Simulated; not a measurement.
# Hf2Pr6, PBE +U: a self-consistent calculation at fixed positions

Program: an electronic-structure code (development build), plane waves with its own PAW datasets. The cell is a known structure type with other elements put in, at an estimated volume. It was generated, and needn't be a real material.

## Input

Lengths are in Å, energies in eV and positions fractional. Keys for the starting density, mixing and convergence are left out.

```yaml
crystal:
  lattice:
    - [6.28153153, 0.0, 0.0]
    - [0.0, 6.28153153, 0.0]
    - [0.0, 0.0, 6.28153153]
  atoms:
    - { symbol: Hf, position: [0.0, 0.0, 0.0] }
    - { symbol: Hf, position: [0.5, 0.5, 0.5] }
    - { symbol: Pr, position: [0.25, 0.0, 0.5], spin: 2.0 }
    - { symbol: Pr, position: [0.5, 0.75, 0.0], spin: 2.0 }
    - { symbol: Pr, position: [0.75, 0.0, 0.5], spin: 2.0 }
    - { symbol: Pr, position: [0.5, 0.25, 0.0], spin: 2.0 }
    - { symbol: Pr, position: [0.0, 0.5, 0.75], spin: 2.0 }
    - { symbol: Pr, position: [0.0, 0.5, 0.25], spin: 2.0 }
kpoints:
  mp_grid: { grid: [3, 3, 3], shift: [0.0, 0.0, 0.0] }
magnetization:
  spin_polarized: true
scf:
  occupations: { method: fermi_dirac, width: 0.1277 }
hamiltonian:
  pseudopotentials: { kind: paw }
  xc: pbe
  hubbard:
    projectors: all-electron-ortho-atomic
    sites: [{ species: Pr, l: f, u_eff: 6.67 }]
basis:
  ecutwfc: 420
```

## Result

- Free energy: -73043.2330 eV per cell, -9130.4041 eV per atom (its zero depends on the PAW datasets)
- Energy extrapolated to zero smearing: -73042.8008 eV per cell
- Valence electrons: 130
- k-points at the start of the run: 14 (the crystal's symmetry wasn't imposed)
- Spin: collinear
- Total spin moment of the cell: about 17.3 μB

Electrons near each atom are the smooth valence density's integral over a sphere (radii in Å: Hf 1.40, Pr 1.40). The spheres may overlap, only waves up to 11 Å⁻¹ are summed, and the values aren't ionic charges. The spin moments are the program's own, from other spheres that don't overlap.

| Atom | Electrons | Spin moment, μB |
|---|---|---|
| Hf 1 | 23.82 | 0.56 |
| Hf 2 | 23.82 | 0.56 |
| Pr 3 | 10.51 | 2.25 |
| Pr 4 | 10.51 | 2.25 |
| Pr 5 | 10.51 | 2.25 |
| Pr 6 | 10.51 | 2.25 |
| Pr 7 | 10.51 | 2.25 |
| Pr 8 | 10.51 | 2.25 |

Long-wave Fourier components of the smooth valence density, as its integral over the cell times exp(-iG·r), in electrons:

| h k l | d, Å | Re | Im |
|---|---|---|---|
| 0 1 1 | 4.442 | 25.3 | 0.00 |
| 0 1 -1 | 4.442 | 25.3 | 0.00 |
| 1 0 1 | 4.442 | 25.3 | 0.00 |
| 1 0 -1 | 4.442 | 25.3 | 0.00 |
| 1 1 0 | 4.442 | 25.3 | 0.00 |
| 1 -1 0 | 4.442 | 25.3 | 0.00 |
| 0 0 2 | 3.141 | 47.5 | 0.00 |
| 0 2 0 | 3.141 | 47.5 | 0.00 |
| 2 0 0 | 3.141 | 47.5 | 0.00 |
| 0 1 2 | 2.809 | 20.1 | 0.00 |
| 0 1 -2 | 2.809 | 20.1 | 0.00 |
| 0 2 1 | 2.809 | -20.1 | 0.00 |
| 0 2 -1 | 2.809 | -20.1 | 0.00 |
| 1 0 2 | 2.809 | -20.1 | 0.00 |

This state isn't known to be the ground state. An open f shell has many self-consistent states, and a run often ends in a higher one.
